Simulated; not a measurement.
# Be4Li4P4, a composed functional: a self-consistent calculation at fixed positions

Program: an electronic-structure code (development build), plane waves with its own PAW datasets. The cell is strained, with displaced atoms. It was generated, and needn't be a real material.

## Input

Lengths are in Å, energies in eV and positions fractional. Keys for the starting density, mixing and convergence are left out.

```yaml
crystal:
  lattice:
    - [3.610327, -0.024995, -6.015923]
    - [-0.023223, 3.598389, 0.001062]
    - [3.63049, -0.021452, 6.028014]
  atoms:
    - { symbol: Be, position: [0.976165, 0.035314, 0.948686] }
    - { symbol: Be, position: [0.542148, 0.013848, 0.528434] }
    - { symbol: Be, position: [0.256299, 0.446313, 0.206349] }
    - { symbol: Be, position: [0.774155, 0.605692, 0.748442] }
    - { symbol: Li, position: [0.425924, 0.059104, 0.076037] }
    - { symbol: Li, position: [0.898369, 0.082478, 0.568105] }
    - { symbol: Li, position: [0.398438, 0.470715, 0.725416] }
    - { symbol: Li, position: [0.834974, 0.569506, 0.145216] }
    - { symbol: P, position: [0.175587, 0.960319, 0.391664] }
    - { symbol: P, position: [0.611395, 0.925414, 0.858063] }
    - { symbol: P, position: [0.121948, 0.529214, 0.9021] }
    - { symbol: P, position: [0.616442, 0.518082, 0.400071] }
kpoints:
  mp_grid: { grid: [3, 5, 3], shift: [0.0, 0.5, 0.0] }
magnetization:
  spin_polarized: false
scf:
  occupations: { method: methfessel_paxton, width: 0.1066 }
  lower_state_search: "off"
hamiltonian:
  pseudopotentials: { kind: paw }
  xc: { exchange: r2scan, correlation: pbesol }
basis:
  ecutwfc: 500
```

## Result

- Free energy: -4249.4048 eV per cell, -354.1171 eV per atom (its zero depends on the PAW datasets)
- Energy extrapolated to zero smearing: -4249.4048 eV per cell
- Valence electrons: 40
- k-points at the start of the run: 23
- Spin: not polarised

Electrons near each atom are the smooth valence density's integral over a sphere (radii in Å: Be 1.31, Li 1.40, P 1.39). The spheres may overlap, only waves up to 11 Å⁻¹ are summed, and the values aren't ionic charges.

| Atom | Electrons |
|---|---|
| Be 1 | 2.14 |
| Be 2 | 2.34 |
| Be 3 | 2.30 |
| Be 4 | 2.46 |
| Li 5 | 2.82 |
| Li 6 | 2.90 |
| Li 7 | 3.15 |
| Li 8 | 2.82 |
| P 9 | 4.53 |
| P 10 | 4.93 |
| P 11 | 5.00 |
| P 12 | 4.87 |

Long-wave Fourier components of the smooth valence density, as the integral over the cell of the density times exp(-iG·r), in electrons:

| h k l | d, Å | Re | Im |
|---|---|---|---|
| 0 0 1 | 6.215 | 0.70 | 1.64 |
| 1 0 0 | 6.196 | -2.08 | 0.49 |
| 1 0 -1 | 6.022 | 3.41 | -0.47 |
| 1 0 1 | 3.620 | -0.50 | -1.82 |
| 0 1 0 | 3.598 | -0.36 | 1.33 |
| 1 0 -2 | 3.516 | 0.11 | 0.70 |
| 2 0 -1 | 3.506 | 1.03 | -1.58 |
| 0 1 -1 | 3.128 | -1.30 | 1.03 |
| 1 -1 0 | 3.127 | 1.19 | -0.41 |
| 0 0 2 | 3.107 | 1.27 | 2.28 |
| 0 1 1 | 3.099 | -1.26 | 1.04 |
| 2 0 0 | 3.098 | 0.64 | -0.84 |
| 1 1 0 | 3.096 | -1.44 | -0.20 |
| 1 -1 -1 | 3.090 | 2.27 | 0.57 |

This state isn't known to be the ground state.
